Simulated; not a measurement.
# Er5P5, PBE: a self-consistent calculation at fixed positions

Program: an electronic-structure code (development build), plane waves with its own PAW datasets. The cell is a slab in vacuum. It was generated, and needn't be a real material.

## Input

Lengths are in Å, energies in eV and positions fractional. Keys for the starting density, mixing and convergence are left out.

```yaml
crystal:
  lattice:
    - [5.26393, 0.0, 0.0]
    - [-0.05249, -3.732126, 0.0]
    - [0.0, 0.0, 27.8612263]
  atoms:
    - { symbol: Er, position: [0.781944, 0.997574, 0.30508349] }
    - { symbol: Er, position: [0.244707, 0.014749, 0.4049825] }
    - { symbol: Er, position: [0.793436, 0.030822, 0.49594834] }
    - { symbol: Er, position: [0.241207, 0.982953, 0.59763455] }
    - { symbol: Er, position: [0.711574, 0.016764, 0.68748259] }
    - { symbol: P, position: [0.221276, 0.463048, 0.31563788] }
    - { symbol: P, position: [0.792792, 0.502413, 0.40016013] }
    - { symbol: P, position: [0.250069, 0.520877, 0.50775532] }
    - { symbol: P, position: [0.733028, 0.511556, 0.59514312] }
    - { symbol: P, position: [0.221621, 0.533011, 0.69491652] }
kpoints:
  mp_grid: { grid: [4, 5, 1], shift: [0.0, 0.0, 0.0] }
magnetization:
  spin_polarized: false
scf:
  occupations: { method: fermi_dirac }
  lower_state_search: "off"
hamiltonian:
  pseudopotentials: { kind: paw }
  xc: pbe
efield:
  axis: 3
  dipole_correction: true
basis:
  ecutwfc: 420
```

## Result

- Free energy: -64215.4003 eV per cell, -6421.5400 eV per atom (its zero depends on the PAW datasets)
- Energy extrapolated to zero smearing: -64213.9913 eV per cell
- Valence electrons: 135
- k-points at the start of the run: 11
- Spin: not polarised

Electrons near each atom are the smooth valence density's integral over a sphere (radii in Å: Er 1.40, P 1.39). The spheres may overlap, only waves up to 11 Å⁻¹ are summed, and the values aren't ionic charges.

| Atom | Electrons |
|---|---|
| Er 1 | 19.88 |
| Er 2 | 19.88 |
| Er 3 | 19.86 |
| Er 4 | 19.86 |
| Er 5 | 19.85 |
| P 6 | 4.22 |
| P 7 | 4.25 |
| P 8 | 4.24 |
| P 9 | 4.22 |
| P 10 | 4.14 |

Long-wave Fourier components of the smooth valence density, as its integral over the cell times exp(-iG·r), in electrons:

| h k l | d, Å | Re | Im |
|---|---|---|---|
| 0 0 1 | 27.861 | -90.3 | -0.38 |
| 0 0 2 | 13.931 | 5.96 | -0.51 |
| 0 0 3 | 9.287 | 32.6 | 0.71 |
| 0 0 4 | 6.965 | -8.45 | 2.02 |
| 0 0 5 | 5.572 | -20.7 | -5.51 |
| 1 0 0 | 5.263 | 7.97 | 12.9 |
| 1 0 1 | 5.172 | -5.48 | -8.23 |
| 1 0 -1 | 5.172 | -8.34 | 8.31 |
| 1 0 2 | 4.924 | 5.01 | -10.8 |
| 1 0 -2 | 4.924 | 4.95 | -24.1 |
| 0 0 6 | 4.644 | 9.43 | 5.04 |
| 1 0 3 | 4.579 | -5.41 | 6.51 |
| 1 0 -3 | 4.579 | -2.59 | 2.32 |
| 1 0 4 | 4.199 | 2.53 | 30.7 |

This state isn't known to be the ground state.
